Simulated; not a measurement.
# ReNiO6Er2, PBE: a self-consistent calculation at fixed positions

Program: an electronic-structure code (development build), plane waves with its own PAW datasets. The cell is a known structure type with other elements put in, at an estimated volume. It was generated, and needn't be a real material.

## Input

Lengths are in Å, energies in eV and positions fractional. Keys for the starting density, mixing and convergence are left out.

```yaml
crystal:
  lattice:
    - [0.0, 5.30815209, 0.0]
    - [5.30815209, 0.0, 0.0]
    - [2.65407654, 2.65407654, -3.78971196]
  atoms:
    - { symbol: Re, position: [0.5, 0.5, 0.0] }
    - { symbol: Ni, position: [0.0, 0.0, 0.0] }
    - { symbol: O, position: [0.2277, 0.2861, 0.0] }
    - { symbol: O, position: [0.2861, 0.7723, 0.0] }
    - { symbol: O, position: [0.7723, 0.7139, 0.0] }
    - { symbol: O, position: [0.7139, 0.2277, 0.0] }
    - { symbol: O, position: [0.2571, 0.2571, 0.4858] }
    - { symbol: O, position: [0.7429, 0.7429, 0.5142] }
    - { symbol: Er, position: [0.75, 0.25, 0.5] }
    - { symbol: Er, position: [0.25, 0.75, 0.5] }
kpoints:
  mp_grid: { grid: [4, 4, 5], shift: [0.5, 0.5, 0.5] }
magnetization:
  spin_polarized: true
scf:
  occupations: { method: fermi_dirac }
hamiltonian:
  pseudopotentials: { kind: paw }
  xc: pbe
basis:
  ecutwfc: 420
```

## Result

- Free energy: -44290.6995 eV per cell, -4429.0700 eV per atom (its zero depends on the PAW datasets)
- Energy extrapolated to zero smearing: -44290.4980 eV per cell
- Valence electrons: 113
- k-points at the start of the run: 40
- Spin: collinear
- Total spin moment of the cell: about -1.5 μB

Electrons near each atom are the smooth valence density's integral over a sphere (radii in Å: Re 1.40, Ni 1.38, O 0.95, Er 1.40). The spheres may overlap, only waves up to 11 Å⁻¹ are summed, and the values aren't ionic charges. The spin moments are the program's own, from other spheres that don't overlap.

| Atom | Electrons | Spin moment, μB |
|---|---|---|
| Re 1 | 15.84 | 0.55 |
| Ni 2 | 18.56 | 1.48 |
| O 3 | 5.86 | 0.08 |
| O 4 | 5.86 | 0.08 |
| O 5 | 5.86 | 0.08 |
| O 6 | 5.86 | 0.08 |
| O 7 | 5.85 | 0.09 |
| O 8 | 5.85 | 0.09 |
| Er 9 | 19.92 | -2.37 |
| Er 10 | 19.92 | -2.37 |

Long-wave Fourier components of the smooth valence density, as its integral over the cell times exp(-iG·r), in electrons:

| h k l | d, Å | Re | Im |
|---|---|---|---|
| 0 1 1 | 4.348 | 3.27 | 0.00 |
| 1 0 1 | 4.348 | 3.27 | 0.00 |
| 0 1 0 | 4.348 | 3.27 | 0.00 |
| 1 0 0 | 4.348 | 3.26 | 0.00 |
| 0 0 1 | 3.790 | 1.85 | 0.00 |
| 1 -1 0 | 3.753 | 1.13 | 0.00 |
| 1 1 1 | 3.753 | 1.13 | 0.00 |
| 1 1 2 | 2.667 | 37.9 | 0.00 |
| 1 -1 1 | 2.667 | 37.9 | 0.00 |
| 1 -1 -1 | 2.667 | 37.9 | 0.00 |
| 1 1 0 | 2.667 | 37.9 | 0.00 |
| 0 2 1 | 2.654 | 39.4 | 0.00 |
| 2 0 1 | 2.654 | 39.4 | 0.00 |
| 0 1 2 | 2.281 | 6.19 | 0.00 |

This state isn't known to be the ground state. An open f shell has many self-consistent states, and a run often ends in a higher one.
